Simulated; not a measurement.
# BaEu2NiN5, PBE: a self-consistent calculation at fixed positions

Program: an electronic-structure code (development build), plane waves with its own PAW datasets. The cell is a known structure type with other elements put in, then strained and with its atoms displaced. It was generated, and needn't be a real material.

## Input

Lengths are in Å, energies in eV and positions fractional. Keys for the starting density, mixing and convergence are left out.

```yaml
crystal:
  lattice:
    - [0.007846, 5.719155, -0.000943]
    - [3.712259, 0.005095, -0.015691]
    - [1.88381, 2.863053, -5.618845]
  atoms:
    - { symbol: Ba, position: [0.982552, 0.99681, 0.003601] }
    - { symbol: Eu, position: [0.689669, 0.197679, 0.607051] }
    - { symbol: Eu, position: [0.286279, 0.808288, 0.411192] }
    - { symbol: Ni, position: [0.497147, 0.511814, 0.989566] }
    - { symbol: "N", position: [0.108385, 0.364458, 0.289583] }
    - { symbol: "N", position: [0.599919, 0.350639, 0.29706] }
    - { symbol: "N", position: [0.88453, 0.661262, 0.699587] }
    - { symbol: "N", position: [0.42037, 0.635992, 0.698828] }
    - { symbol: "N", position: [0.512366, 0.986389, 0.997597] }
kpoints:
  mp_grid: { grid: [4, 5, 3], shift: [0.0, 0.5, 0.0] }
magnetization:
  spin_polarized: false
scf:
  occupations: { method: fermi_dirac }
  lower_state_search: "off"
hamiltonian:
  pseudopotentials: { kind: paw }
  xc: pbe
basis:
  ecutwfc: 420
```

## Result

- Free energy: -31233.5013 eV per cell, -3470.3890 eV per atom (its zero depends on the PAW datasets)
- Energy extrapolated to zero smearing: -31232.9669 eV per cell
- Valence electrons: 87
- k-points at the start of the run: 31
- Spin: not polarised

Electrons near each atom are the smooth valence density's integral over a sphere (radii in Å: Ba 1.40, Eu 1.40, Ni 1.38, N 1.02). The spheres may overlap, only waves up to 11 Å⁻¹ are summed, and the values aren't ionic charges.

| Atom | Electrons |
|---|---|
| Ba 1 | 7.45 |
| Eu 2 | 15.24 |
| Eu 3 | 15.11 |
| Ni 4 | 18.45 |
| N 5 | 4.68 |
| N 6 | 4.68 |
| N 7 | 4.75 |
| N 8 | 4.75 |
| N 9 | 4.96 |

Long-wave Fourier components of the smooth valence density, as its integral over the cell times exp(-iG·r), in electrons:

| h k l | d, Å | Re | Im |
|---|---|---|---|
| 0 0 1 | 5.610 | -0.24 | 2.15 |
| 1 0 1 | 5.096 | -22.7 | -1.41 |
| 1 0 0 | 5.095 | -22.6 | 0.83 |
| 0 1 1 | 3.533 | -9.23 | 0.04 |
| 0 1 0 | 3.515 | -7.97 | 1.51 |
| 1 0 2 | 3.131 | 3.14 | -2.56 |
| 1 0 -1 | 3.130 | 3.28 | 3.68 |
| 1 1 1 | 3.118 | -5.53 | 0.45 |
| 1 -1 0 | 3.110 | -4.74 | 0.27 |
| 2 0 1 | 2.860 | 24.6 | 3.44 |
| 0 0 2 | 2.805 | 14.5 | 0.49 |
| 1 1 2 | 2.734 | 27.1 | 0.25 |
| 1 -1 -1 | 2.728 | 26.7 | 2.36 |
| 1 1 0 | 2.717 | 26.1 | 0.66 |

This state isn't known to be the ground state.
